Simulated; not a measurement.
# B4Pt12Na4, PBE: a self-consistent calculation at fixed positions

Program: an electronic-structure code (development build), plane waves with its own PAW datasets. The cell is a slab in vacuum. It was generated, and needn't be a real material.

## Input

Lengths are in Å, energies in eV and positions fractional. Keys for the starting density, mixing and convergence are left out.

```yaml
crystal:
  lattice:
    - [8.199726, 0.0, 0.0]
    - [2.126478, 5.190844, 0.0]
    - [0.0, 0.0, 18.335338]
  atoms:
    - { symbol: B, position: [0.660805, 0.499247, 0.094401] }
    - { symbol: B, position: [0.108482, 0.82696, 0.292074] }
    - { symbol: B, position: [0.808243, 0.951179, 0.168514] }
    - { symbol: B, position: [0.22666, 0.245161, 0.375961] }
    - { symbol: Pt, position: [0.622255, 0.743488, 0.174531] }
    - { symbol: Pt, position: [0.999344, 0.112246, 0.382171] }
    - { symbol: Pt, position: [0.413972, 0.600245, 0.074948] }
    - { symbol: Pt, position: [0.836943, 0.93468, 0.268998] }
    - { symbol: Pt, position: [0.596118, 0.297342, 0.170037] }
    - { symbol: Pt, position: [0.042322, 0.579732, 0.382902] }
    - { symbol: Pt, position: [0.949582, 0.142473, 0.073061] }
    - { symbol: Pt, position: [0.32699, 0.420748, 0.276796] }
    - { symbol: Pt, position: [0.084692, 0.765304, 0.166304] }
    - { symbol: Pt, position: [0.502678, 0.153367, 0.364342] }
    - { symbol: Pt, position: [0.906569, 0.594806, 0.079352] }
    - { symbol: Pt, position: [0.348077, 0.877347, 0.266153] }
    - { symbol: Na, position: [0.273963, 0.166997, 0.1312] }
    - { symbol: Na, position: [0.675212, 0.558639, 0.319483] }
    - { symbol: Na, position: [0.532479, 0.049641, 0.028996] }
    - { symbol: Na, position: [0.961429, 0.364634, 0.229182] }
kpoints:
  mp_grid: { grid: [3, 4, 1], shift: [0.0, 0.0, 0.0] }
magnetization:
  spin_polarized: false
scf:
  occupations: { method: fermi_dirac }
  lower_state_search: "off"
hamiltonian:
  pseudopotentials: { kind: paw }
  xc: pbe
basis:
  ecutwfc: 420
```

## Result

- Free energy: -156840.8054 eV per cell, -7842.0403 eV per atom (its zero depends on the PAW datasets)
- Energy extrapolated to zero smearing: -156840.6165 eV per cell
- Valence electrons: 264
- k-points at the start of the run: 7
- Spin: not polarised

Electrons near each atom are the smooth valence density's integral over a sphere (radii in Å: B 1.15, Pt 1.40, Na 1.40). The spheres may overlap, only waves up to 11 Å⁻¹ are summed, and the values aren't ionic charges.

| Atom | Electrons |
|---|---|
| B 1 | 3.57 |
| B 2 | 2.94 |
| B 3 | 3.50 |
| B 4 | 2.98 |
| Pt 5 | 17.29 |
| Pt 6 | 16.88 |
| Pt 7 | 17.13 |
| Pt 8 | 17.32 |
| Pt 9 | 17.33 |
| Pt 10 | 17.05 |
| Pt 11 | 16.93 |
| Pt 12 | 17.18 |
| Pt 13 | 17.12 |
| Pt 14 | 17.04 |
| Pt 15 | 17.03 |
| Pt 16 | 16.96 |
| Na 17 | 8.40 |
| Na 18 | 8.39 |
| Na 19 | 8.23 |
| Na 20 | 8.39 |

Long-wave Fourier components of the smooth valence density, as its integral over the cell times exp(-iG·r), in electrons:

| h k l | d, Å | Re | Im |
|---|---|---|---|
| 0 0 1 | 18.335 | 41.2 | -195 |
| 0 0 2 | 9.168 | -55.3 | -28.8 |
| 1 0 0 | 7.588 | 8.41 | 3.55 |
| 1 0 1 | 7.011 | -10.2 | 11.8 |
| 1 0 -1 | 7.011 | -11.1 | 16.2 |
| 0 0 3 | 6.112 | 15.3 | -35.9 |
| 1 0 2 | 5.845 | 29.3 | 14.6 |
| 1 0 -2 | 5.845 | -3.54 | -5.79 |
| 1 1 0 | 5.328 | 4.08 | 16.1 |
| 0 1 0 | 5.191 | -0.93 | 3.68 |
| 1 1 1 | 5.116 | 26.3 | -15.0 |
| 1 1 -1 | 5.116 | -3.79 | -6.50 |
| 0 1 1 | 4.995 | -1.67 | 13.5 |
| 0 1 -1 | 4.995 | -15.3 | 14.1 |

This state isn't known to be the ground state.
